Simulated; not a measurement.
# Au2Cr2S4TbN, a composed functional +U: a self-consistent calculation at fixed positions

Program: an electronic-structure code (development build), plane waves with its own PAW datasets. The cell is a stack of two films. It was generated, and needn't be a real material.

## Input

Lengths are in Å, energies in eV and positions fractional. Keys for the starting density, mixing and convergence are left out.

```yaml
crystal:
  lattice:
    - [3.514915, 0.005667, -0.016814]
    - [1.762365, 3.034435, 0.01919]
    - [-0.085662, 0.162351, 17.802458]
  atoms:
    - { symbol: Au, position: [0.579531, 0.170446, 0.330838] }
    - { symbol: Au, position: [0.288463, 0.778492, 0.737872] }
    - { symbol: Cr, position: [0.249974, 0.823496, 0.15656], spin: 3.0 }
    - { symbol: Cr, position: [0.008818, 0.397171, 0.542919], spin: 3.0 }
    - { symbol: S, position: [0.93912, 0.464625, 0.070985] }
    - { symbol: S, position: [0.609325, 0.134689, 0.469407] }
    - { symbol: S, position: [0.628593, 0.258509, 0.217331] }
    - { symbol: S, position: [0.271032, 0.804313, 0.615501] }
    - { symbol: Tb, position: [0.525166, 0.806244, 0.878303], spin: 6.0 }
    - { symbol: "N", position: [0.203451, 0.544941, 0.952399] }
kpoints:
  mp_grid: { grid: [6, 6, 1], shift: [0.5, 0.0, 0.0] }
magnetization:
  spin_polarized: true
scf:
  occupations: { method: fermi_dirac, width: 0.0356 }
hamiltonian:
  pseudopotentials: { kind: paw }
  xc: { exchange: b88, correlation: vwn5 }
  hubbard:
    projectors: atomic
    sites:
      - { species: Cr, l: d, u_eff: 5.71 }
      - { species: Tb, l: f, u_eff: 4.39 }
basis:
  ecutwfc: 420
```

## Result

- Free energy: -47511.2295 eV per cell, -4751.1230 eV per atom (its zero depends on the PAW datasets)
- Energy extrapolated to zero smearing: -47511.2205 eV per cell
- Valence electrons: 114
- k-points at the start of the run: 18
- Spin: collinear
- Total spin moment of the cell: about 12.6 μB

Electrons near each atom are the smooth valence density's integral over a sphere (radii in Å: Au 1.40, Cr 1.40, S 1.32, Tb 1.40, N 1.02). The spheres may overlap, only waves up to 11 Å⁻¹ are summed, and the values aren't ionic charges. The spin moments are the program's own, from other spheres that don't overlap.

| Atom | Electrons | Spin moment, μB |
|---|---|---|
| Au 1 | 18.07 | -0.04 |
| Au 2 | 18.02 | -0.02 |
| Cr 3 | 13.73 | 2.90 |
| Cr 4 | 13.56 | 2.96 |
| S 5 | 5.19 | -0.24 |
| S 6 | 5.51 | -0.21 |
| S 7 | 6.14 | -0.17 |
| S 8 | 5.75 | -0.20 |
| Tb 9 | 16.88 | 5.90 |
| N 10 | 4.62 | 0.21 |

Long-wave Fourier components of the smooth valence density, as its integral over the cell times exp(-iG·r), in electrons:

| h k l | d, Å | Re | Im |
|---|---|---|---|
| 0 0 1 | 17.800 | -1.64 | 3.36 |
| 0 0 2 | 8.900 | -11.9 | 3.99 |
| 0 0 3 | 5.933 | -11.1 | 7.46 |
| 0 0 4 | 4.450 | -6.86 | -4.81 |
| 0 0 5 | 3.560 | -20.6 | 30.8 |
| 1 1 0 | 3.045 | 8.00 | -7.46 |
| 1 0 0 | 3.036 | -16.1 | -15.4 |
| 0 1 0 | 3.031 | 5.12 | 13.3 |
| 1 1 1 | 3.002 | 25.4 | -11.0 |
| 1 0 -1 | 3.002 | -19.8 | -8.85 |
| 1 1 -1 | 3.001 | -17.0 | -7.37 |
| 0 1 1 | 2.997 | -22.9 | 17.0 |
| 1 0 1 | 2.984 | 5.49 | -4.86 |
| 0 1 -1 | 2.979 | 26.3 | 26.9 |

This state isn't known to be the ground state. An open f shell has many self-consistent states, and a run often ends in a higher one.
